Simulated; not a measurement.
# Co3B2Ce, LDA +U with spin-orbit coupling: a self-consistent calculation at fixed positions

Program: an electronic-structure code (development build), plane waves with its own PAW datasets. The cell matches entry 1510931 of the Crystallography Open Database, at 1.000 times its volume per atom.

## Input

Lengths are in Å, energies in eV and positions fractional. Keys for the starting density, mixing and convergence are left out.

```yaml
crystal:
  lattice:
    - [5.061, 0.0, 0.0]
    - [-2.5305, 4.38295, 0.0]
    - [0.0, 0.0, 3.038]
  atoms:
    - { symbol: Co, position: [0.5, 0.0, 0.5], spin: 3, spin_axis: [1.0, 0.0, 0.0] }
    - { symbol: Co, position: [0.5, 0.5, 0.5], spin: 3, spin_axis: [1.0, 0.0, 0.0] }
    - { symbol: Co, position: [0.0, 0.5, 0.5], spin: 3, spin_axis: [1.0, 0.0, 0.0] }
    - { symbol: B, position: [0.3333, 0.6667, 0.0] }
    - { symbol: B, position: [0.6666, 0.3333, 0.0] }
    - { symbol: Ce, position: [0.0, 0.0, 0.0], spin: 1, spin_axis: [1.0, 0.0, 0.0] }
kpoints:
  mp_grid: { grid: [4, 4, 6], shift: [0.0, 0.0, 0.5] }
magnetization:
  noncollinear: true
  spin_orbit: true
scf:
  occupations: { method: fermi_dirac, width: 0.0626 }
hamiltonian:
  pseudopotentials: { kind: paw_fr }
  xc: lda
  hubbard:
    projectors: all-electron-ortho-atomic
    sites:
      - { species: Ce, l: f, u_eff: 6.35 }
      - { species: Co, l: d, u_eff: 1.74 }
basis:
  ecutwfc: 420
```

## Result

- Free energy: -21889.0694 eV per cell, -3648.1782 eV per atom (its zero depends on the PAW datasets)
- Energy extrapolated to zero smearing: -21889.0573 eV per cell
- Valence electrons: 69
- k-points at the start of the run: 30
- Spin: spinor wavefunctions
- Total spin moment of the cell: about (0.4, 0.0, 0.0) μB

Electrons near each atom are the smooth valence density's integral over a sphere (radii in Å: Co 1.39, B 1.15, Ce 1.40). The spheres may overlap, only waves up to 11 Å⁻¹ are summed, and the values aren't ionic charges. The spin moments are the program's own, under a smooth weight round each atom that overlaps its neighbours', so an atom can show some of a neighbour's spin and they needn't add up to the total.

| Atom | Electrons | Spin moment (x, y, z), μB |
|---|---|---|
| Co 1 | 17.35 | 0.41, 0.00, 0.00 |
| Co 2 | 17.35 | -0.25, 0.35, 0.00 |
| Co 3 | 17.35 | -0.25, -0.35, 0.00 |
| B 4 | 2.92 | 0.00, 0.00, 0.00 |
| B 5 | 2.92 | 0.00, 0.00, 0.00 |
| Ce 6 | 9.46 | 0.44, 0.00, 0.00 |

Eigenvalues of the Hubbard occupation matrices (spin and orbital together):

- Co 1 3d: 0.55 0.69 0.75 0.76 0.78 0.84 0.86 0.88 0.89 0.91
- Co 2 3d: 0.54 0.69 0.76 0.76 0.78 0.84 0.86 0.89 0.89 0.91
- Co 3 3d: 0.54 0.69 0.76 0.76 0.78 0.84 0.86 0.89 0.89 0.91
- Ce 6 4f: 0.01 0.01 0.01 0.01 0.01 0.01 0.01 0.01 0.01 0.01 0.01 0.01 0.01 0.97

Long-wave Fourier components of the smooth valence density, as its integral over the cell times exp(-iG·r), in electrons:

| h k l | d, Å | Re | Im |
|---|---|---|---|
| 1 0 0 | 4.383 | -9.28 | 0.00 |
| 1 -1 0 | 4.383 | -9.28 | 0.00 |
| 0 1 0 | 4.383 | -9.28 | 0.00 |
| 0 0 1 | 3.038 | -30.7 | 0.00 |
| 2 -1 0 | 2.530 | -6.32 | 0.00 |
| 1 1 0 | 2.530 | -6.32 | 0.00 |
| 1 -2 0 | 2.530 | -6.32 | 0.00 |
| 1 0 1 | 2.497 | 13.5 | 0.00 |
| 1 0 -1 | 2.497 | 13.5 | 0.00 |
| 1 -1 1 | 2.497 | 13.5 | 0.00 |
| 1 -1 -1 | 2.497 | 13.5 | 0.00 |
| 0 1 1 | 2.497 | 13.6 | 0.00 |
| 0 1 -1 | 2.497 | 13.6 | 0.00 |
| 2 0 0 | 2.192 | 32.4 | 0.00 |

This state isn't known to be the ground state. An open f shell has many self-consistent states, and a run often ends in a higher one.
